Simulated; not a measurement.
# CoO3La, PBE +U: a self-consistent calculation at fixed positions

Program: an electronic-structure code (development build), plane waves with its own PAW datasets. The cell is a known structure type with other elements put in, at an estimated volume. It was generated, and needn't be a real material.

## Input

Lengths are in Å, energies in eV and positions fractional. Keys for the starting density, mixing and convergence are left out.

```yaml
crystal:
  lattice:
    - [3.88899098, 0.0, 0.0]
    - [0.0, 3.88899098, 0.0]
    - [0.0, 0.0, 3.88899098]
  atoms:
    - { symbol: Co, position: [0.0, 0.0, 0.0], spin: 4.0 }
    - { symbol: O, position: [0.5, 0.0, 0.0] }
    - { symbol: O, position: [0.0, 0.5, 0.0] }
    - { symbol: O, position: [0.0, 0.0, 0.5] }
    - { symbol: La, position: [0.5, 0.5, 0.5] }
kpoints:
  mp_grid: { grid: [5, 5, 5], shift: [0.0, 0.0, 0.0] }
magnetization:
  spin_polarized: true
scf:
  occupations: { method: gaussian, width: 0.0121 }
hamiltonian:
  pseudopotentials: { kind: paw }
  xc: pbe
  hubbard:
    projectors: all-electron-ortho-atomic
    sites: [{ species: Co, l: d, u_eff: 2.96 }]
basis:
  ecutwfc: 420
```

## Result

- Free energy: -13080.4252 eV per cell, -2616.0850 eV per atom (its zero depends on the PAW datasets)
- Energy extrapolated to zero smearing: -13080.4252 eV per cell
- Valence electrons: 46
- k-points at the start of the run: 63 (the crystal's symmetry wasn't imposed)
- Spin: collinear
- Total spin moment of the cell: about 2.0 μB

Electrons near each atom are the smooth valence density's integral over a sphere (radii in Å: Co 1.39, O 0.95, La 1.40). The spheres may overlap, only waves up to 11 Å⁻¹ are summed, and the values aren't ionic charges. The spin moments are the program's own, from other spheres that don't overlap.

| Atom | Electrons | Spin moment, μB |
|---|---|---|
| Co 1 | 17.53 | 1.90 |
| O 2 | 5.68 | -0.02 |
| O 3 | 5.68 | -0.02 |
| O 4 | 5.68 | -0.02 |
| La 5 | 8.08 | 0.00 |

Eigenvalues of the Hubbard occupation matrices (spin up; spin down):

- Co 1 3d: 0.81 0.81 0.99 0.99 1.00; 0.12 0.24 0.24 0.99 0.99

Long-wave Fourier components of the smooth valence density, as its integral over the cell times exp(-iG·r), in electrons:

| h k l | d, Å | Re | Im |
|---|---|---|---|
| 0 0 1 | 3.889 | 13.2 | 0.00 |
| 0 1 0 | 3.889 | 13.2 | 0.00 |
| 1 0 0 | 3.889 | 13.2 | 0.00 |
| 0 1 1 | 2.750 | 11.0 | 0.00 |
| 0 1 -1 | 2.750 | 11.0 | 0.00 |
| 1 0 1 | 2.750 | 11.0 | 0.00 |
| 1 0 -1 | 2.750 | 11.0 | 0.00 |
| 1 1 0 | 2.750 | 11.0 | 0.00 |
| 1 -1 0 | 2.750 | 11.0 | 0.00 |
| 1 1 1 | 2.245 | -2.14 | 0.00 |
| 1 1 -1 | 2.245 | -2.19 | 0.00 |
| 1 -1 1 | 2.245 | -2.19 | 0.00 |
| 1 -1 -1 | 2.245 | -2.19 | 0.00 |
| 0 0 2 | 1.944 | 19.2 | 0.00 |

This state isn't known to be the ground state.
